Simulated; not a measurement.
# Gd3Ag3Ga3, a composed functional: a self-consistent calculation at fixed positions

Program: an electronic-structure code (development build), plane waves with its own PAW datasets. The cell is a known structure type with other elements put in, then strained and with its atoms displaced. It was generated, and needn't be a real material.

## Input

Lengths are in Å, energies in eV and positions fractional. Keys for the starting density, mixing and convergence are left out.

```yaml
crystal:
  lattice:
    - [7.021557, 0.258356, -0.099068]
    - [-3.287036, 6.071004, -0.102264]
    - [-0.05854, -0.103575, 4.100869]
  atoms:
    - { symbol: Gd, position: [0.419493, 0.009858, 0.036863] }
    - { symbol: Gd, position: [0.627204, 0.646608, 0.945264] }
    - { symbol: Gd, position: [0.012615, 0.418493, 0.087795] }
    - { symbol: Ag, position: [0.757899, 0.976948, 0.508625] }
    - { symbol: Ag, position: [0.242941, 0.231718, 0.403907] }
    - { symbol: Ag, position: [0.969505, 0.747538, 0.450548] }
    - { symbol: Ga, position: [0.657053, 0.350948, 0.531594] }
    - { symbol: Ga, position: [0.335046, 0.677822, 0.503331] }
    - { symbol: Ga, position: [0.98169, 0.996708, 0.976093] }
kpoints:
  mp_grid: { grid: [3, 3, 5], shift: [0.5, 0.5, 0.5] }
magnetization:
  spin_polarized: false
scf:
  occupations: { method: fermi_dirac }
  lower_state_search: "off"
hamiltonian:
  pseudopotentials: { kind: paw }
  xc: { exchange: rpbe, correlation: lyp }
basis:
  ecutwfc: 420
```

## Result

- Free energy: -62136.9830 eV per cell, -6904.1092 eV per atom (its zero depends on the PAW datasets)
- Energy extrapolated to zero smearing: -62136.4558 eV per cell
- Valence electrons: 150
- k-points at the start of the run: 23
- Spin: not polarised

Electrons near each atom are the smooth valence density's integral over a sphere (radii in Å: Gd 1.40, Ag 1.40, Ga 1.40). The spheres may overlap, only waves up to 11 Å⁻¹ are summed, and the values aren't ionic charges.

| Atom | Electrons |
|---|---|
| Gd 1 | 15.95 |
| Gd 2 | 16.12 |
| Gd 3 | 15.99 |
| Ag 4 | 18.38 |
| Ag 5 | 18.28 |
| Ag 6 | 18.37 |
| Ga 7 | 12.21 |
| Ga 8 | 12.26 |
| Ga 9 | 12.51 |

Long-wave Fourier components of the smooth valence density, as its integral over the cell times exp(-iG·r), in electrons:

| h k l | d, Å | Re | Im |
|---|---|---|---|
| 1 0 0 | 6.292 | 8.67 | 6.70 |
| 0 1 0 | 6.182 | 10.8 | 7.75 |
| 1 -1 0 | 5.916 | 13.9 | 0.80 |
| 0 0 1 | 4.096 | -16.0 | -14.0 |
| 1 1 0 | 3.669 | -12.3 | 3.58 |
| 1 0 -1 | 3.510 | 12.3 | 9.07 |
| 2 -1 0 | 3.503 | 7.45 | 6.44 |
| 0 1 -1 | 3.493 | 9.68 | -1.95 |
| 1 -2 0 | 3.446 | 12.4 | 1.68 |
| 1 -1 1 | 3.370 | -7.19 | 6.27 |
| 1 -1 -1 | 3.365 | -2.33 | -0.83 |
| 1 0 1 | 3.360 | -15.7 | -12.3 |
| 0 1 1 | 3.341 | -7.52 | -1.12 |
| 2 0 0 | 3.146 | 3.20 | 3.35 |

This state isn't known to be the ground state.
